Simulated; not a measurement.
# Hf, a composed functional: a self-consistent calculation at fixed positions

Program: an electronic-structure code (development build), plane waves with its own PAW datasets. The system is an isolated atom, molecule or cluster in a periodic box.

## Input

Lengths are in Å, energies in eV and positions fractional. Keys for the starting density, mixing and convergence are left out.

```yaml
crystal:
  lattice:
    - [7.388593, 0.0, 0.0]
    - [0.0, 7.435793, 0.0]
    - [0.0, 0.0, 7.332908]
  atoms:
    - { symbol: Hf, position: [0.5, 0.5, 0.5], spin: 2.0 }
kpoints:
  mp_grid: { grid: [1, 1, 1], shift: [0, 0, 0] }
magnetization:
  spin_polarized: true
scf:
  occupations: { method: fermi_dirac }
hamiltonian:
  pseudopotentials: { kind: paw }
  xc:
    exchange: pbe
    correlation: pbe
    exx: { coeff: 0.466, omega: 0.134 }
basis:
  ecutwfc: 420
```

## Result

- Free energy: -15716.4292 eV per cell, -15716.4292 eV per atom (its zero depends on the PAW datasets)
- Energy extrapolated to zero smearing: -15716.4292 eV per cell
- Valence electrons: 26
- k-points at the start of the run: 1
- Spin: collinear
- Total spin moment of the cell: about 2.0 μB

Electrons near each atom are the smooth valence density's integral over a sphere (radii in Å: Hf 1.40). The spheres may overlap, only waves up to 11 Å⁻¹ are summed, and the values aren't ionic charges. The spin moments are the program's own, from other spheres that don't overlap.

| Atom | Electrons | Spin moment, μB |
|---|---|---|
| Hf 1 | 23.67 | 2.00 |

Long-wave Fourier components of the smooth valence density, as its integral over the cell times exp(-iG·r), in electrons:

| h k l | d, Å | Re | Im |
|---|---|---|---|
| 0 1 0 | 7.436 | -23.8 | 0.00 |
| 1 0 0 | 7.389 | -23.8 | 0.00 |
| 0 0 1 | 7.333 | -23.8 | 0.00 |
| 1 1 0 | 5.241 | 22.1 | 0.00 |
| 1 -1 0 | 5.241 | 22.1 | 0.00 |
| 0 1 1 | 5.221 | 22.1 | 0.00 |
| 0 1 -1 | 5.221 | 22.1 | 0.00 |
| 1 0 1 | 5.205 | 22.0 | 0.00 |
| 1 0 -1 | 5.205 | 22.0 | 0.00 |
| 1 1 1 | 4.264 | -20.6 | 0.00 |
| 1 1 -1 | 4.264 | -20.6 | 0.00 |
| 1 -1 1 | 4.264 | -20.6 | 0.00 |
| 1 -1 -1 | 4.264 | -20.6 | 0.00 |
| 0 2 0 | 3.718 | 19.6 | 0.00 |

This state isn't known to be the ground state.
